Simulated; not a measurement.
# In2Bi2La2, PBE: a self-consistent calculation at fixed positions

Program: an electronic-structure code (development build), plane waves with its own PAW datasets. The cell is a known structure type with other elements put in, then strained and with its atoms displaced. It was generated, and needn't be a real material.

## Input

Lengths are in Å, energies in eV and positions fractional. Keys for the starting density, mixing and convergence are left out.

```yaml
crystal:
  lattice:
    - [2.492191, 4.305077, 0.002389]
    - [-2.492179, 4.305071, 0.007643]
    - [-0.009102, 0.010033, 8.640072]
  atoms:
    - { symbol: In, position: [0.338469, 0.343218, 0.458915] }
    - { symbol: In, position: [0.671258, 0.668801, 0.966589] }
    - { symbol: Bi, position: [0.325839, 0.319201, 0.001394] }
    - { symbol: Bi, position: [0.681186, 0.672265, 0.507159] }
    - { symbol: La, position: [0.008905, 0.013802, 0.25511] }
    - { symbol: La, position: [0.013131, 0.990059, 0.750135] }
kpoints:
  mp_grid: { grid: [4, 4, 2], shift: [0.0, 0.5, 0.5] }
magnetization:
  spin_polarized: false
scf:
  occupations: { method: fermi_dirac }
  lower_state_search: "off"
hamiltonian:
  pseudopotentials: { kind: paw }
  xc: pbe
basis:
  ecutwfc: 420
```

## Result

- Free energy: -48491.3785 eV per cell, -8081.8964 eV per atom (its zero depends on the PAW datasets)
- Energy extrapolated to zero smearing: -48491.3117 eV per cell
- Valence electrons: 78
- k-points at the start of the run: 16
- Spin: not polarised

Electrons near each atom are the smooth valence density's integral over a sphere (radii in Å: In 1.40, Bi 1.40, La 1.40). The spheres may overlap, only waves up to 11 Å⁻¹ are summed, and the values aren't ionic charges.

| Atom | Electrons |
|---|---|
| In 1 | 11.57 |
| In 2 | 11.58 |
| Bi 3 | 12.97 |
| Bi 4 | 12.96 |
| La 5 | 8.18 |
| La 6 | 8.17 |

Long-wave Fourier components of the smooth valence density, as its integral over the cell times exp(-iG·r), in electrons:

| h k l | d, Å | Re | Im |
|---|---|---|---|
| 0 0 1 | 8.640 | -0.15 | -0.06 |
| 0 0 2 | 4.320 | 26.0 | 8.07 |
| 1 0 0 | 4.314 | -6.46 | -0.38 |
| 0 1 0 | 4.314 | -6.96 | -0.03 |
| 1 1 0 | 4.305 | -9.68 | -0.47 |
| 0 1 1 | 3.864 | -4.12 | -2.41 |
| 1 0 -1 | 3.860 | 3.82 | -2.66 |
| 1 0 1 | 3.858 | -4.14 | -2.31 |
| 1 1 1 | 3.857 | 2.07 | 0.02 |
| 0 1 -1 | 3.855 | 5.74 | -2.80 |
| 1 1 -1 | 3.850 | -4.82 | 0.42 |
| 0 1 2 | 3.057 | -21.3 | -2.52 |
| 1 0 -2 | 3.054 | -22.9 | 4.04 |
| 1 1 2 | 3.053 | -25.5 | -1.68 |

This state isn't known to be the ground state.
